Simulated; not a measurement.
# EuF2, PBE +U with spin-orbit coupling: a self-consistent calculation at fixed positions

Program: an electronic-structure code (development build), plane waves with its own PAW datasets. The cell is a known structure type with other elements put in, at an estimated volume. It was generated, and needn't be a real material.

## Input

Lengths are in Å, energies in eV and positions fractional. Keys for the starting density, mixing and convergence are left out.

```yaml
crystal:
  lattice:
    - [0.0, 3.00651854, 3.00651854]
    - [3.00651854, 0.0, 3.00651854]
    - [3.00651854, 3.00651854, 0.0]
  atoms:
    - { symbol: Eu, position: [0.0, 0.0, 0.0] }
    - { symbol: F, position: [0.25, 0.25, 0.25] }
    - { symbol: F, position: [0.75, 0.75, 0.75] }
kpoints:
  mp_grid: { grid: [5, 5, 5], shift: [0.0, 0.0, 0.0] }
magnetization:
  noncollinear: true
  spin_orbit: true
scf:
  occupations: { method: fermi_dirac }
hamiltonian:
  pseudopotentials: { kind: paw_fr }
  xc: pbe
  hubbard:
    projectors: all-electron-ortho-atomic
    sites: [{ species: Eu, l: f, u: 6.44, j: 0.67 }]
basis:
  ecutwfc: 420
```

## Result

- Free energy: -10392.9533 eV per cell, -3464.3178 eV per atom (its zero depends on the PAW datasets)
- Energy extrapolated to zero smearing: -10392.8780 eV per cell
- Valence electrons: 31
- k-points at the start of the run: 63 (the crystal's symmetry wasn't imposed)
- Spin: spinor wavefunctions, with every site's spin moment under 0.01 μB

Electrons near each atom are the smooth valence density's integral over a sphere (radii in Å: Eu 1.40, F 0.96). The spheres may overlap, only waves up to 11 Å⁻¹ are summed, and the values aren't ionic charges.

| Atom | Electrons |
|---|---|
| Eu 1 | 14.56 |
| F 2 | 6.69 |
| F 3 | 6.69 |

Eigenvalues of the Hubbard occupation matrices (spin and orbital together):

- Eu 1 4f: 0.00 0.00 0.00 0.00 0.01 0.01 0.27 0.27 1.00 1.00 1.00 1.00 1.00 1.00

Long-wave Fourier components of the smooth valence density, as its integral over the cell times exp(-iG·r), in electrons:

| h k l | d, Å | Re | Im |
|---|---|---|---|
| 0 0 1 | 3.472 | 10.8 | 0.00 |
| 0 1 0 | 3.472 | 10.8 | 0.00 |
| 1 0 0 | 3.472 | 10.8 | 0.00 |
| 1 1 1 | 3.472 | 10.8 | 0.00 |
| 0 1 1 | 3.006 | -1.36 | 0.00 |
| 1 0 1 | 3.006 | -1.34 | 0.00 |
| 1 1 0 | 3.006 | -1.36 | 0.00 |
| 0 1 -1 | 2.126 | 15.1 | 0.00 |
| 1 0 -1 | 2.126 | 15.1 | 0.00 |
| 1 1 2 | 2.126 | 15.1 | 0.00 |
| 1 -1 0 | 2.126 | 15.1 | 0.00 |
| 1 2 1 | 2.126 | 15.1 | 0.00 |
| 2 1 1 | 2.126 | 15.1 | 0.00 |
| 0 1 2 | 1.813 | 5.02 | 0.00 |

A later search on this cell and these settings reached a state 1713 meV per atom lower, so the state above isn't the ground state.
